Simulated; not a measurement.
# Gd6Ge2, r2SCAN: a self-consistent calculation at fixed positions

Program: an electronic-structure code (development build), plane waves with its own PAW datasets. The cell is a known structure type with other elements put in, at an estimated volume. It was generated, and needn't be a real material.

## Input

Lengths are in Å, energies in eV and positions fractional. Keys for the starting density, mixing and convergence are left out.

```yaml
crystal:
  lattice:
    - [6.86663932, 0.0, 0.0]
    - [-3.43331966, 5.94668489, 0.0]
    - [0.0, 0.0, 5.54271803]
  atoms:
    - { symbol: Gd, position: [0.833, 0.167, 0.25] }
    - { symbol: Gd, position: [0.666, 0.833, 0.75] }
    - { symbol: Gd, position: [0.833, 0.666, 0.25] }
    - { symbol: Gd, position: [0.167, 0.833, 0.75] }
    - { symbol: Gd, position: [0.334, 0.167, 0.25] }
    - { symbol: Gd, position: [0.167, 0.334, 0.75] }
    - { symbol: Ge, position: [0.3333, 0.6667, 0.25] }
    - { symbol: Ge, position: [0.6666, 0.3333, 0.75] }
kpoints:
  mp_grid: { grid: [3, 3, 3], shift: [0.0, 0.0, 0.5] }
magnetization:
  spin_polarized: true
scf:
  occupations: { method: fermi_dirac }
hamiltonian:
  pseudopotentials: { kind: paw }
  xc: r2scan
basis:
  ecutwfc: 500
```

## Result

- Free energy: -64686.3779 eV per cell, -8085.7972 eV per atom (its zero depends on the PAW datasets)
- Energy extrapolated to zero smearing: -64686.3179 eV per cell
- Valence electrons: 136
- k-points at the start of the run: 8
- Spin: collinear
- Total spin moment of the cell: about 47.9 μB

Electrons near each atom are the smooth valence density's integral over a sphere (radii in Å: Gd 1.40, Ge 1.40). The spheres may overlap, only waves up to 11 Å⁻¹ are summed, and the values aren't ionic charges. The spin moments are the program's own, from other spheres that don't overlap.

| Atom | Electrons | Spin moment, μB |
|---|---|---|
| Gd 1 | 15.72 | 7.66 |
| Gd 2 | 15.72 | 7.66 |
| Gd 3 | 15.72 | 7.66 |
| Gd 4 | 15.72 | 7.66 |
| Gd 5 | 15.72 | 7.66 |
| Gd 6 | 15.72 | 7.66 |
| Ge 7 | 12.78 | -0.26 |
| Ge 8 | 12.78 | -0.26 |

Long-wave Fourier components of the smooth valence density, as its integral over the cell times exp(-iG·r), in electrons:

| h k l | d, Å | Re | Im |
|---|---|---|---|
| 0 1 0 | 5.947 | 2.50 | 0.00 |
| 1 0 0 | 5.947 | 2.50 | 0.00 |
| 1 -1 0 | 5.947 | 2.50 | 0.00 |
| 0 1 1 | 4.055 | -2.84 | 0.00 |
| 0 1 -1 | 4.055 | 2.84 | 0.00 |
| 1 0 1 | 4.055 | 2.85 | -0.01 |
| 1 0 -1 | 4.055 | -2.85 | 0.01 |
| 1 -1 1 | 4.055 | -2.85 | 0.01 |
| 1 -1 -1 | 4.055 | 2.85 | -0.01 |
| 1 1 0 | 3.433 | -1.84 | 0.01 |
| 1 -2 0 | 3.433 | -1.84 | 0.01 |
| 2 -1 0 | 3.433 | -1.84 | 0.01 |
| 0 2 0 | 2.973 | -40.4 | 0.00 |
| 2 0 0 | 2.973 | -40.3 | -0.01 |

This state isn't known to be the ground state.
